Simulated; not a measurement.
# HgF3, RPBE: a self-consistent calculation at fixed positions

Program: an electronic-structure code (development build), plane waves with its own PAW datasets. The system is an isolated atom, molecule or cluster in a periodic box.

## Input

Lengths are in Å, energies in eV and positions fractional. Keys for the starting density, mixing and convergence are left out.

```yaml
crystal:
  lattice:
    - [12.421872, 0.0, 0.0]
    - [0.0, 12.421872, 0.0]
    - [0.0, 0.0, 12.421872]
  atoms:
    - { symbol: Hg, position: [0.5, 0.5, 0.5] }
    - { symbol: F, position: [0.643591826, 0.5, 0.5] }
    - { symbol: F, position: [0.428204087, 0.624354169, 0.5] }
    - { symbol: F, position: [0.428204087, 0.375645831, 0.5] }
kpoints:
  mp_grid: { grid: [1, 1, 1], shift: [0.0, 0.0, 0.0] }
magnetization:
  spin_polarized: false
scf:
  occupations: { method: fermi_dirac }
  lower_state_search: "off"
hamiltonian:
  pseudopotentials: { kind: paw }
  xc: rpbe
total_charge: -1
basis:
  ecutwfc: 420
```

## Result

- Free energy: -16256.2901 eV per cell, -4064.0725 eV per atom (its zero depends on the PAW datasets)
- Energy extrapolated to zero smearing: -16256.2900 eV per cell
- Valence electrons: 42
- k-points at the start of the run: 1
- Spin: not polarised

Electrons near each atom are the smooth valence density's integral over a sphere (radii in Å: Hg 1.40, F 0.96). The spheres may overlap, only waves up to 11 Å⁻¹ are summed, and the values aren't ionic charges.

| Atom | Electrons |
|---|---|
| Hg 1 | 20.06 |
| F 2 | 6.85 |
| F 3 | 6.85 |
| F 4 | 6.85 |

Long-wave Fourier components of the smooth valence density, as its integral over the cell times exp(-iG·r), in electrons:

| h k l | d, Å | Re | Im |
|---|---|---|---|
| 0 0 1 | 12.422 | -41.0 | 0.00 |
| 0 1 0 | 12.422 | -36.7 | 0.00 |
| 1 0 0 | 12.422 | -36.7 | -0.65 |
| 0 1 1 | 8.784 | 35.8 | 0.00 |
| 0 1 -1 | 8.784 | 35.8 | 0.00 |
| 1 0 1 | 8.784 | 35.8 | 0.64 |
| 1 0 -1 | 8.784 | 35.8 | 0.64 |
| 1 1 0 | 8.784 | 32.0 | -1.22 |
| 1 -1 0 | 8.784 | 32.0 | -1.22 |
| 1 1 1 | 7.172 | -31.2 | 1.19 |
| 1 1 -1 | 7.172 | -31.2 | 1.19 |
| 1 -1 1 | 7.172 | -31.2 | 1.19 |
| 1 -1 -1 | 7.172 | -31.2 | 1.19 |
| 0 0 2 | 6.211 | 38.2 | 0.00 |

This state isn't known to be the ground state.
